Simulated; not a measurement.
# Lu4Si4Au4, r2SCAN: a self-consistent calculation at fixed positions

Program: an electronic-structure code (development build), plane waves with its own PAW datasets. The cell is a slab in vacuum. It was generated, and needn't be a real material.

## Input

Lengths are in Å, energies in eV and positions fractional. Keys for the starting density, mixing and convergence are left out.

```yaml
crystal:
  lattice:
    - [4.266815, 0.0, 0.0]
    - [2.145116, -3.696844, 0.0]
    - [0.0, 0.0, 29.80389012]
  atoms:
    - { symbol: Lu, position: [0.006785, 0.015277, 0.28519767] }
    - { symbol: Lu, position: [0.972411, 0.01174, 0.52912699] }
    - { symbol: Lu, position: [0.991335, 0.981197, 0.41452691] }
    - { symbol: Lu, position: [0.992004, 0.977497, 0.65110035] }
    - { symbol: Si, position: [0.326263, 0.335493, 0.36308531] }
    - { symbol: Si, position: [0.363261, 0.269734, 0.60557111] }
    - { symbol: Si, position: [0.326577, 0.311943, 0.46418497] }
    - { symbol: Si, position: [0.328328, 0.320846, 0.70187149] }
    - { symbol: Au, position: [0.613017, 0.713047, 0.34235858] }
    - { symbol: Au, position: [0.627358, 0.684001, 0.58695227] }
    - { symbol: Au, position: [0.696219, 0.602385, 0.4835334] }
    - { symbol: Au, position: [0.678088, 0.613009, 0.71480233] }
kpoints:
  mp_grid: { grid: [5, 5, 1], shift: [0.0, 0.0, 0.0] }
magnetization:
  spin_polarized: false
scf:
  occupations: { method: fermi_dirac, width: 0.0795 }
  lower_state_search: "off"
hamiltonian:
  pseudopotentials: { kind: paw }
  xc: r2scan
efield:
  axis: 3
  dipole_correction: true
  amplitude: -0.058
basis:
  ecutwfc: 500
```

## Result

- Free energy: -114190.6611 eV per cell, -9515.8884 eV per atom (its zero depends on the PAW datasets)
- Energy extrapolated to zero smearing: -114190.6039 eV per cell
- Valence electrons: 192
- k-points at the start of the run: 13
- Spin: not polarised

Electrons near each atom are the smooth valence density's integral over a sphere (radii in Å: Lu 1.40, Si 1.40, Au 1.40). The spheres may overlap, only waves up to 11 Å⁻¹ are summed, and the values aren't ionic charges.

| Atom | Electrons |
|---|---|
| Lu 1 | 22.64 |
| Lu 2 | 22.97 |
| Lu 3 | 22.92 |
| Lu 4 | 22.98 |
| Si 5 | 3.48 |
| Si 6 | 3.71 |
| Si 7 | 3.58 |
| Si 8 | 3.49 |
| Au 9 | 18.11 |
| Au 10 | 18.19 |
| Au 11 | 18.24 |
| Au 12 | 18.00 |

Long-wave Fourier components of the smooth valence density, as the integral over the cell of the density times exp(-iG·r), in electrons:

| h k l | d, Å | Re | Im |
|---|---|---|---|
| 0 0 1 | 29.804 | -126 | 0.61 |
| 0 0 2 | 14.902 | 7.73 | -3.95 |
| 0 0 3 | 9.935 | 35.7 | 6.36 |
| 0 0 4 | 7.451 | 2.99 | -3.24 |
| 0 0 5 | 5.961 | -32.4 | -2.47 |
| 0 0 6 | 4.967 | 10.1 | 2.13 |
| 0 0 7 | 4.258 | 15.3 | 7.57 |
| 0 0 8 | 3.725 | -3.10 | -18.4 |
| 1 1 0 | 3.701 | 52.0 | -39.6 |
| 0 1 0 | 3.697 | 43.3 | 38.4 |
| 1 0 0 | 3.691 | 41.8 | 42.6 |
| 1 1 1 | 3.672 | -31.2 | 13.3 |
| 1 1 -1 | 3.672 | -37.2 | 33.6 |
| 0 1 1 | 3.669 | -33.5 | -43.7 |

This state isn't known to be the ground state.
